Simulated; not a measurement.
# TbAg2ClO4Br, r2SCAN: a self-consistent calculation at fixed positions

Program: an electronic-structure code (development build), plane waves with its own PAW datasets. The cell is a crystal's, with a point defect. It was generated, and needn't be a real material.

## Input

Lengths are in Å, energies in eV and positions fractional. Keys for the starting density, mixing and convergence are left out.

```yaml
crystal:
  lattice:
    - [4.034299, 0.036137, 0.056003]
    - [0.036137, 3.986063, -0.04923]
    - [0.129218, -0.11359, 9.355756]
  atoms:
    - { symbol: Tb, position: [0.000719, 0.956208, 0.995724] }
    - { symbol: Ag, position: [0.472794, 0.488454, 0.71263] }
    - { symbol: Ag, position: [0.512916, 0.511703, 0.283173] }
    - { symbol: Cl, position: [0.002094, 0.006251, 0.480951] }
    - { symbol: O, position: [0.466177, 0.009257, 0.863576] }
    - { symbol: O, position: [0.984601, 0.508584, 0.836886] }
    - { symbol: O, position: [0.516567, 0.985836, 0.166671] }
    - { symbol: O, position: [0.989179, 0.562687, 0.160543] }
    - { symbol: Br, position: [0.03044, 0.513212, 0.565071] }
kpoints:
  mp_grid: { grid: [5, 5, 2], shift: [0.0, 0.0, 0.0] }
magnetization:
  spin_polarized: false
scf:
  occupations: { method: fermi_dirac }
  lower_state_search: standard
hamiltonian:
  pseudopotentials: { kind: paw }
  xc: r2scan
basis:
  ecutwfc: 500
```

## Result

- Free energy: -31302.6583 eV per cell, -3478.0731 eV per atom (its zero depends on the PAW datasets)
- Energy extrapolated to zero smearing: -31302.5352 eV per cell
- Valence electrons: 95
- k-points at the start of the run: 26
- Spin: not polarised

Electrons near each atom are the smooth valence density's integral over a sphere (radii in Å: Tb 1.40, Ag 1.40, Cl 1.28, O 0.95, Br 1.40). The spheres may overlap, only waves up to 11 Å⁻¹ are summed, and the values aren't ionic charges.

| Atom | Electrons |
|---|---|
| Tb 1 | 16.70 |
| Ag 2 | 18.11 |
| Ag 3 | 17.85 |
| Cl 4 | 6.46 |
| O 5 | 5.53 |
| O 6 | 5.53 |
| O 7 | 5.47 |
| O 8 | 5.50 |
| Br 9 | 6.65 |

Long-wave Fourier components of the smooth valence density, as its integral over the cell times exp(-iG·r), in electrons:

| h k l | d, Å | Re | Im |
|---|---|---|---|
| 0 0 1 | 9.351 | 10.6 | 1.50 |
| 0 0 2 | 4.675 | -13.8 | -1.49 |
| 1 0 0 | 4.033 | -6.77 | -1.95 |
| 0 1 0 | 3.985 | -15.2 | 6.33 |
| 1 0 1 | 3.741 | 16.4 | 3.13 |
| 0 1 -1 | 3.699 | 15.1 | 7.17 |
| 1 0 -1 | 3.666 | 6.51 | -1.10 |
| 0 1 1 | 3.633 | 22.5 | 2.22 |
| 0 0 3 | 3.117 | 5.84 | 5.44 |
| 1 0 2 | 3.097 | 38.5 | -0.48 |
| 0 1 -2 | 3.071 | 35.5 | -2.39 |
| 1 0 -2 | 3.012 | 38.7 | 0.64 |
| 0 1 2 | 2.996 | 37.2 | 6.51 |
| 1 1 0 | 2.861 | 18.3 | 5.17 |

This state isn't known to be the ground state.
